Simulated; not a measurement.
# Hf2Rh, PBE: a self-consistent calculation at fixed positions

Program: an electronic-structure code (development build), plane waves with its own PAW datasets. The cell is a known structure type with other elements put in, then strained and with its atoms displaced. It was generated, and needn't be a real material.

## Input

Lengths are in Å, energies in eV and positions fractional. Keys for the starting density, mixing and convergence are left out.

```yaml
crystal:
  lattice:
    - [0.019923, 3.137207, -0.031819]
    - [3.214439, 0.019923, 0.019784]
    - [1.581649, 1.635714, -5.710732]
  atoms:
    - { symbol: Hf, position: [0.339679, 0.394726, 0.334965] }
    - { symbol: Hf, position: [0.6843, 0.645316, 0.636357] }
    - { symbol: Rh, position: [0.009587, 0.941837, 0.006381] }
kpoints:
  mp_grid: { grid: [6, 6, 3], shift: [0.0, 0.0, 0.0] }
magnetization:
  spin_polarized: false
scf:
  occupations: { method: fermi_dirac }
  lower_state_search: "off"
hamiltonian:
  pseudopotentials: { kind: paw }
  xc: pbe
basis:
  ecutwfc: 420
```

## Result

- Free energy: -37845.8058 eV per cell, -12615.2686 eV per atom (its zero depends on the PAW datasets)
- Energy extrapolated to zero smearing: -37845.7647 eV per cell
- Valence electrons: 69
- k-points at the start of the run: 56
- Spin: not polarised

Electrons near each atom are the smooth valence density's integral over a sphere (radii in Å: Hf 1.40, Rh 1.40). The spheres may overlap, only waves up to 11 Å⁻¹ are summed, and the values aren't ionic charges.

| Atom | Electrons |
|---|---|
| Hf 1 | 24.28 |
| Hf 2 | 24.20 |
| Rh 3 | 16.12 |

Long-wave Fourier components of the smooth valence density, as its integral over the cell times exp(-iG·r), in electrons:

| h k l | d, Å | Re | Im |
|---|---|---|---|
| 0 0 1 | 5.704 | -11.9 | -3.02 |
| 0 1 0 | 3.104 | -14.6 | 7.12 |
| 0 1 1 | 3.083 | 4.65 | 3.74 |
| 1 0 1 | 3.040 | -4.74 | -1.30 |
| 1 0 0 | 3.009 | -5.56 | 0.56 |
| 0 0 2 | 2.852 | -0.14 | -2.74 |
| 0 1 -1 | 2.470 | 37.0 | -2.87 |
| 1 0 2 | 2.444 | 37.7 | 1.84 |
| 0 1 2 | 2.439 | 34.9 | 3.86 |
| 1 0 -1 | 2.396 | 37.0 | -4.92 |
| 1 1 1 | 2.259 | 33.6 | -0.82 |
| 1 -1 0 | 2.231 | 33.1 | -1.90 |
| 1 1 2 | 2.105 | -13.8 | 2.03 |
| 1 1 0 | 2.096 | -0.52 | 3.64 |

This state isn't known to be the ground state.
